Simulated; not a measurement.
# Cu2NSnRe4, a composed functional: a self-consistent calculation at fixed positions

Program: an electronic-structure code (development build), plane waves with its own PAW datasets. The cell is a known structure type with other elements put in, at an estimated volume. It was generated, and needn't be a real material.

## Input

Lengths are in Å, energies in eV and positions fractional. Keys for the starting density, mixing and convergence are left out.

```yaml
crystal:
  lattice:
    - [0.0, 5.129854, 0.0]
    - [5.129854, 0.0, 0.0]
    - [2.564927, 2.564927, -5.048428]
  atoms:
    - { symbol: Cu, position: [0.75, 0.25, 0.5] }
    - { symbol: Cu, position: [0.25, 0.75, 0.5] }
    - { symbol: "N", position: [0.0, 0.0, 0.0] }
    - { symbol: Sn, position: [0.5, 0.5, 0.0] }
    - { symbol: Re, position: [0.62593, 0.62593, 0.25976] }
    - { symbol: Re, position: [0.37407, 0.88569, 0.74024] }
    - { symbol: Re, position: [0.11431, 0.11431, 0.25976] }
    - { symbol: Re, position: [0.88569, 0.37407, 0.74024] }
kpoints:
  mp_grid: { grid: [4, 4, 4], shift: [0.0, 0.0, 0.5] }
magnetization:
  spin_polarized: false
scf:
  occupations: { method: gaussian, width: 0.0346 }
  lower_state_search: "off"
hamiltonian:
  pseudopotentials: { kind: paw }
  xc: { exchange: r2scan, correlation: pbe }
basis:
  ecutwfc: 500
```

## Result

- Free energy: -63177.4272 eV per cell, -7897.1784 eV per atom (its zero depends on the PAW datasets)
- Energy extrapolated to zero smearing: -63177.4247 eV per cell
- Valence electrons: 117
- k-points at the start of the run: 11
- Spin: not polarised

Electrons near each atom are the smooth valence density's integral over a sphere (radii in Å: Cu 1.40, N 1.02, Sn 1.40, Re 1.40). The spheres may overlap, only waves up to 11 Å⁻¹ are summed, and the values aren't ionic charges.

| Atom | Electrons |
|---|---|
| Cu 1 | 20.08 |
| Cu 2 | 20.08 |
| N 3 | 4.78 |
| Sn 4 | 13.72 |
| Re 5 | 13.96 |
| Re 6 | 13.96 |
| Re 7 | 13.96 |
| Re 8 | 13.96 |

Long-wave Fourier components of the smooth valence density, as its integral over the cell times exp(-iG·r), in electrons:

| h k l | d, Å | Re | Im |
|---|---|---|---|
| 0 0 1 | 5.048 | -21.5 | 0.00 |
| 0 1 0 | 4.573 | -5.53 | 0.00 |
| 0 1 1 | 4.573 | -5.53 | 0.00 |
| 1 0 0 | 4.573 | -5.53 | 0.00 |
| 1 0 1 | 4.573 | -5.53 | 0.00 |
| 1 1 1 | 3.627 | -18.0 | 0.00 |
| 1 -1 0 | 3.627 | -18.0 | 0.00 |
| 1 1 0 | 2.946 | 40.1 | -32.0 |
| 1 -1 1 | 2.946 | 40.1 | -32.0 |
| 1 -1 -1 | 2.946 | 40.1 | 32.0 |
| 1 1 2 | 2.946 | 40.1 | 32.0 |
| 0 1 -1 | 2.814 | -5.45 | 0.00 |
| 1 0 -1 | 2.814 | -5.45 | 0.00 |
| 0 1 2 | 2.814 | -5.45 | 0.00 |

This state isn't known to be the ground state.
